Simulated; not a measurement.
# Au4As4S4, PBE: a self-consistent calculation at fixed positions

Program: an electronic-structure code (development build), plane waves with its own PAW datasets. The cell is a known structure type with other elements put in, then strained and with its atoms displaced. It was generated, and needn't be a real material.

## Input

Lengths are in Å, energies in eV and positions fractional. Keys for the starting density, mixing and convergence are left out.

```yaml
crystal:
  lattice:
    - [6.095841, 0.010639, -0.011322]
    - [0.010639, 6.095493, -0.003728]
    - [-0.011322, -0.003728, 6.115488]
  atoms:
    - { symbol: Au, position: [0.983683, 0.015775, 0.987337] }
    - { symbol: Au, position: [0.494066, 0.000275, 0.498505] }
    - { symbol: Au, position: [0.50589, 0.506345, 0.999415] }
    - { symbol: Au, position: [0.996768, 0.501414, 0.493577] }
    - { symbol: As, position: [0.601674, 0.593429, 0.618274] }
    - { symbol: As, position: [0.895982, 0.393738, 0.126525] }
    - { symbol: As, position: [0.123954, 0.908471, 0.400438] }
    - { symbol: As, position: [0.388756, 0.116503, 0.887077] }
    - { symbol: S, position: [0.396643, 0.375035, 0.393458] }
    - { symbol: S, position: [0.122055, 0.600614, 0.888204] }
    - { symbol: S, position: [0.894405, 0.117107, 0.627537] }
    - { symbol: S, position: [0.60073, 0.899994, 0.107871] }
kpoints:
  mp_grid: { grid: [3, 3, 3], shift: [0.5, 0.0, 0.0] }
magnetization:
  spin_polarized: false
scf:
  occupations: { method: fermi_dirac }
  lower_state_search: "off"
hamiltonian:
  pseudopotentials: { kind: paw }
  xc: pbe
basis:
  ecutwfc: 420
```

## Result

- Free energy: -75629.0467 eV per cell, -6302.4206 eV per atom (its zero depends on the PAW datasets)
- Energy extrapolated to zero smearing: -75628.9522 eV per cell
- Valence electrons: 160
- k-points at the start of the run: 14
- Spin: not polarised

Electrons near each atom are the smooth valence density's integral over a sphere (radii in Å: Au 1.40, As 1.40, S 1.32). The spheres may overlap, only waves up to 11 Å⁻¹ are summed, and the values aren't ionic charges.

| Atom | Electrons |
|---|---|
| Au 1 | 18.00 |
| Au 2 | 18.05 |
| Au 3 | 18.02 |
| Au 4 | 17.99 |
| As 5 | 14.13 |
| As 6 | 14.16 |
| As 7 | 14.08 |
| As 8 | 14.10 |
| S 9 | 5.41 |
| S 10 | 5.32 |
| S 11 | 5.43 |
| S 12 | 5.40 |

Long-wave Fourier components of the smooth valence density, as its integral over the cell times exp(-iG·r), in electrons:

| h k l | d, Å | Re | Im |
|---|---|---|---|
| 0 0 1 | 6.115 | -0.89 | 1.51 |
| 1 0 0 | 6.096 | -1.33 | -0.29 |
| 0 1 0 | 6.096 | -0.37 | -4.34 |
| 1 0 -1 | 4.325 | -0.60 | 18.7 |
| 0 1 -1 | 4.320 | -0.01 | -16.1 |
| 1 1 0 | 4.318 | 0.67 | -19.2 |
| 0 1 1 | 4.315 | -1.04 | -13.6 |
| 1 0 1 | 4.309 | 0.12 | -12.6 |
| 1 -1 0 | 4.303 | 0.08 | -14.5 |
| 1 1 -1 | 3.533 | 27.6 | 5.50 |
| 1 -1 -1 | 3.522 | 27.4 | -6.14 |
| 1 1 1 | 3.522 | 23.5 | -1.54 |
| 1 -1 1 | 3.516 | 27.7 | 16.9 |
| 0 0 2 | 3.058 | 54.3 | 2.54 |

This state isn't known to be the ground state.
